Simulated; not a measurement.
# Rb2CrCl4, a composed functional: a self-consistent calculation at fixed positions

Program: an electronic-structure code (development build), plane waves with its own PAW datasets. The cell matches entry 1533153 of the Crystallography Open Database, at 0.964 times its volume per atom.

## Input

Lengths are in Å, energies in eV and positions fractional. Keys for the starting density, mixing and convergence are left out.

```yaml
crystal:
  lattice:
    - [-2.53931281, 2.53931281, 7.78732471]
    - [2.53931281, -2.53931281, 7.78732471]
    - [2.53931281, 2.53931281, -7.78732471]
  atoms:
    - { symbol: Rb, position: [0.362, 0.362, 0.0] }
    - { symbol: Rb, position: [0.638, 0.638, 0.0] }
    - { symbol: Cr, position: [0.0, 0.0, 0.0] }
    - { symbol: Cl, position: [0.6544, 0.1544, 0.5] }
    - { symbol: Cl, position: [0.1544, 0.6544, 0.5] }
    - { symbol: Cl, position: [0.3456, 0.8456, 0.5] }
    - { symbol: Cl, position: [0.8456, 0.3456, 0.5] }
kpoints:
  mp_grid: { grid: [4, 4, 5], shift: [0.0, 0.0, 0.5] }
magnetization:
  spin_polarized: false
scf:
  occupations: { method: fermi_dirac }
  lower_state_search: "off"
hamiltonian:
  pseudopotentials: { kind: paw }
  xc: { exchange: { pbe: 0.16, slater: 0.84 }, correlation: lda }
basis:
  ecutwfc: 420
```

## Result

- Free energy: -13928.8551 eV per cell, -1989.8364 eV per atom (its zero depends on the PAW datasets)
- Energy extrapolated to zero smearing: -13928.5063 eV per cell
- Valence electrons: 60
- k-points at the start of the run: 27
- Spin: not polarised

Electrons near each atom are the smooth valence density's integral over a sphere (radii in Å: Rb 1.40, Cr 1.40, Cl 1.28). The spheres may overlap, only waves up to 11 Å⁻¹ are summed, and the values aren't ionic charges.

| Atom | Electrons |
|---|---|
| Rb 1 | 7.78 |
| Rb 2 | 7.78 |
| Cr 3 | 12.41 |
| Cl 4 | 6.22 |
| Cl 5 | 6.22 |
| Cl 6 | 6.22 |
| Cl 7 | 6.22 |

Long-wave Fourier components of the smooth valence density, as its integral over the cell times exp(-iG·r), in electrons:

| h k l | d, Å | Re | Im |
|---|---|---|---|
| 1 1 -1 | 7.787 | 0.95 | 0.00 |
| 1 0 -1 | 4.828 | 3.20 | 0.00 |
| 0 1 0 | 4.828 | 3.20 | 0.00 |
| 0 1 -1 | 4.828 | 3.20 | 0.00 |
| 1 0 0 | 4.828 | 3.20 | 0.00 |
| 2 2 -2 | 3.894 | -14.2 | 0.00 |
| 2 1 -2 | 3.630 | 19.2 | 0.00 |
| 1 2 -2 | 3.630 | 19.2 | 0.00 |
| 1 2 -1 | 3.630 | 19.2 | 0.00 |
| 2 1 -1 | 3.630 | 19.2 | 0.00 |
| 0 0 1 | 3.591 | 2.90 | 0.00 |
| 1 -1 0 | 3.591 | 2.90 | 0.00 |
| 2 0 -1 | 3.261 | 13.8 | 0.00 |
| 1 1 -2 | 3.261 | 13.8 | 0.00 |

This state isn't known to be the ground state.
